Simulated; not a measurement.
# Ru2EuCeSi2, r2SCAN: a self-consistent calculation at fixed positions

Program: an electronic-structure code (development build), plane waves with its own PAW datasets. The cell is a crystal's, with a point defect. It was generated, and needn't be a real material.

## Input

Lengths are in Å, energies in eV and positions fractional. Keys for the starting density, mixing and convergence are left out.

```yaml
crystal:
  lattice:
    - [4.264457, 0.055559, -0.065165]
    - [0.055559, 4.342614, 0.006352]
    - [-0.10704, 0.010435, 6.846639]
  atoms:
    - { symbol: Ru, position: [0.74827, 0.25477, 0.003632] }
    - { symbol: Ru, position: [0.247285, 0.752961, 0.99903] }
    - { symbol: Eu, position: [0.250789, 0.254685, 0.676404] }
    - { symbol: Ce, position: [0.766817, 0.752975, 0.319901] }
    - { symbol: Si, position: [0.241355, 0.244838, 0.170716] }
    - { symbol: Si, position: [0.762756, 0.744104, 0.828316] }
kpoints:
  mp_grid: { grid: [4, 4, 3], shift: [0.0, 0.0, 0.0] }
magnetization:
  spin_polarized: false
scf:
  occupations: { method: gaussian, width: 0.0375 }
  lower_state_search: standard
hamiltonian:
  pseudopotentials: { kind: paw }
  xc: r2scan
basis:
  ecutwfc: 500
```

## Result

- Free energy: -28426.4243 eV per cell, -4737.7374 eV per atom (its zero depends on the PAW datasets)
- Energy extrapolated to zero smearing: -28426.4202 eV per cell
- Valence electrons: 69
- k-points at the start of the run: 26
- Spin: not polarised

Electrons near each atom are the smooth valence density's integral over a sphere (radii in Å: Ru 1.40, Eu 1.40, Ce 1.40, Si 1.40). The spheres may overlap, only waves up to 11 Å⁻¹ are summed, and the values aren't ionic charges.

| Atom | Electrons |
|---|---|
| Ru 1 | 15.39 |
| Ru 2 | 15.39 |
| Eu 3 | 14.71 |
| Ce 4 | 9.31 |
| Si 5 | 3.71 |
| Si 6 | 3.68 |

Long-wave Fourier components of the smooth valence density, as its integral over the cell times exp(-iG·r), in electrons:

| h k l | d, Å | Re | Im |
|---|---|---|---|
| 0 0 1 | 6.844 | 21.2 | 4.25 |
| 0 1 0 | 4.341 | -0.39 | -5.19 |
| 1 0 0 | 4.262 | 1.09 | -5.21 |
| 0 1 1 | 3.672 | 12.1 | 1.94 |
| 1 0 -1 | 3.669 | -12.9 | 3.03 |
| 0 1 -1 | 3.660 | -12.2 | 2.95 |
| 1 0 1 | 3.568 | 12.5 | 1.87 |
| 0 0 2 | 3.422 | 9.61 | -4.72 |
| 1 1 0 | 3.082 | 3.08 | 0.64 |
| 1 -1 0 | 3.003 | -3.17 | -1.03 |
| 1 1 -1 | 2.831 | 23.2 | 4.08 |
| 1 1 1 | 2.789 | 23.0 | -5.15 |
| 1 -1 -1 | 2.775 | -22.4 | -5.28 |
| 1 -1 1 | 2.725 | -22.8 | 3.89 |

This state isn't known to be the ground state.
